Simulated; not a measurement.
# OC2NH5, a composed functional: a self-consistent calculation at fixed positions

Program: an electronic-structure code (development build), plane waves with its own PAW datasets. The system is an isolated atom, molecule or cluster in a periodic box.

## Input

Lengths are in Å, energies in eV and positions fractional. Keys for the starting density, mixing and convergence are left out.

```yaml
crystal:
  lattice:
    - [12.673233, 0.0, 0.0]
    - [0.0, 12.482702, 0.0]
    - [0.0, 0.0, 13.145959]
  atoms:
    - { symbol: O, position: [0.526140335, 0.456018027, 0.61067036] }
    - { symbol: C, position: [0.477583643, 0.520853521, 0.557459203] }
    - { symbol: C, position: [0.46258696, 0.492511512, 0.446160073] }
    - { symbol: "N", position: [0.550382836, 0.4680503, 0.391288341] }
    - { symbol: H, position: [0.445177829, 0.589983692, 0.58286435] }
    - { symbol: H, position: [0.403852084, 0.422067477, 0.446207753] }
    - { symbol: H, position: [0.416963672, 0.553475378, 0.408275081] }
    - { symbol: H, position: [0.596147916, 0.530821169, 0.38932964] }
    - { symbol: H, position: [0.590880182, 0.410016308, 0.431235893] }
kpoints:
  mp_grid: { grid: [1, 1, 1], shift: [0, 0, 0] }
magnetization:
  spin_polarized: false
scf:
  occupations: { method: fixed }
hamiltonian:
  pseudopotentials: { kind: paw }
  xc:
    exchange: pbe
    correlation: pbe
    exx: { coeff: 0.287, omega: 0.28 }
basis:
  ecutwfc: 420
```

## Result

- Free energy: -1531.5380 eV per cell, -170.1709 eV per atom (its zero depends on the PAW datasets)
- Valence electrons: 24
- k-points at the start of the run: 1
- Spin: not polarised

Electrons near each atom are the smooth valence density's integral over a sphere (radii in Å: O 0.95, C 1.06, N 1.02, H 0.66). The spheres may overlap, only waves up to 11 Å⁻¹ are summed, and the values aren't ionic charges.

| Atom | Electrons |
|---|---|
| O 1 | 5.91 |
| C 2 | 5.10 |
| C 3 | 4.96 |
| N 4 | 5.66 |
| H 5 | 0.99 |
| H 6 | 0.81 |
| H 7 | 0.91 |
| H 8 | 1.06 |
| H 9 | 0.94 |

Long-wave Fourier components of the smooth valence density, as its integral over the cell times exp(-iG·r), in electrons:

| h k l | d, Å | Re | Im |
|---|---|---|---|
| 0 0 1 | 13.146 | -19.7 | -0.56 |
| 1 0 0 | 12.673 | -22.3 | 0.83 |
| 0 1 0 | 12.483 | -22.5 | -2.39 |
| 1 0 1 | 9.124 | 18.7 | -0.12 |
| 1 0 -1 | 9.124 | 17.8 | -0.46 |
| 0 1 1 | 9.052 | 18.4 | 2.37 |
| 0 1 -1 | 9.052 | 18.6 | 1.23 |
| 1 1 0 | 8.893 | 21.8 | 1.41 |
| 1 -1 0 | 8.893 | 20.1 | -3.03 |
| 1 1 1 | 7.366 | -18.2 | -1.53 |
| 1 1 -1 | 7.366 | -17.5 | -1.19 |
| 1 -1 1 | 7.366 | -17.0 | 1.70 |
| 1 -1 -1 | 7.366 | -16.1 | 2.19 |
| 0 0 2 | 6.573 | 9.30 | 0.93 |

This state isn't known to be the ground state.
